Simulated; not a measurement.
# Sb4Ti4Mn4, r2SCAN: a self-consistent calculation at fixed positions

Program: an electronic-structure code (development build), plane waves with its own PAW datasets. The cell is a known structure type with other elements put in, at an estimated volume. It was generated, and needn't be a real material.

## Input

Lengths are in Å, energies in eV and positions fractional. Keys for the starting density, mixing and convergence are left out.

```yaml
crystal:
  lattice:
    - [-5.11984895, 0.0, 0.0]
    - [2.55992497, 0.0, 8.93119431]
    - [2.55992497, 4.59128006, 0.0]
  atoms:
    - { symbol: Sb, position: [0.54823, 0.09646, 0.25] }
    - { symbol: Sb, position: [0.70177, 0.40354, 0.25] }
    - { symbol: Sb, position: [0.45177, 0.90354, 0.75] }
    - { symbol: Sb, position: [0.29823, 0.59646, 0.75] }
    - { symbol: Ti, position: [0.99921, 0.99842, 0.25] }
    - { symbol: Ti, position: [0.25079, 0.50158, 0.25] }
    - { symbol: Ti, position: [0.00079, 0.00158, 0.75] }
    - { symbol: Ti, position: [0.74921, 0.49842, 0.75] }
    - { symbol: Mn, position: [0.2952, 0.25, 0.5904] }
    - { symbol: Mn, position: [0.9548, 0.25, 0.9096] }
    - { symbol: Mn, position: [0.7048, 0.75, 0.4096] }
    - { symbol: Mn, position: [0.0452, 0.75, 0.0904] }
kpoints:
  mp_grid: { grid: [4, 2, 4], shift: [0.0, 0.0, 0.0] }
magnetization:
  spin_polarized: false
scf:
  occupations: { method: fermi_dirac }
  lower_state_search: "off"
hamiltonian:
  pseudopotentials: { kind: paw }
  xc: r2scan
basis:
  ecutwfc: 500
```

## Result

- Free energy: -51619.7399 eV per cell, -4301.6450 eV per atom (its zero depends on the PAW datasets)
- Energy extrapolated to zero smearing: -51619.4275 eV per cell
- Valence electrons: 168
- k-points at the start of the run: 14
- Spin: not polarised

Electrons near each atom are the smooth valence density's integral over a sphere (radii in Å: Sb 1.40, Ti 1.40, Mn 1.40). The spheres may overlap, only waves up to 11 Å⁻¹ are summed, and the values aren't ionic charges.

| Atom | Electrons |
|---|---|
| Sb 1 | 13.33 |
| Sb 2 | 13.33 |
| Sb 3 | 13.33 |
| Sb 4 | 13.33 |
| Ti 5 | 11.25 |
| Ti 6 | 11.25 |
| Ti 7 | 11.25 |
| Ti 8 | 11.25 |
| Mn 9 | 14.28 |
| Mn 10 | 14.28 |
| Mn 11 | 14.28 |
| Mn 12 | 14.28 |

Long-wave Fourier components of the smooth valence density, as its integral over the cell times exp(-iG·r), in electrons:

| h k l | d, Å | Re | Im |
|---|---|---|---|
| 0 2 0 | 4.466 | 3.55 | 0.00 |
| 1 -1 -1 | 4.338 | -7.04 | 0.00 |
| 1 0 0 | 4.338 | 7.05 | 0.00 |
| 1 0 -1 | 4.338 | 7.05 | 0.00 |
| 1 -1 0 | 4.338 | 7.04 | 0.00 |
| 0 1 -1 | 4.083 | -1.51 | 0.00 |
| 0 1 1 | 4.083 | 1.51 | 0.00 |
| 1 -2 0 | 3.576 | 4.81 | 0.00 |
| 1 -2 -1 | 3.576 | 4.81 | 0.00 |
| 1 1 -1 | 3.576 | -4.81 | 0.00 |
| 1 1 0 | 3.576 | 4.81 | 0.00 |
| 1 -3 0 | 2.791 | -17.7 | 0.00 |
| 1 -3 -1 | 2.791 | 17.7 | 0.00 |
| 1 2 0 | 2.791 | -17.7 | 0.00 |

This state isn't known to be the ground state.
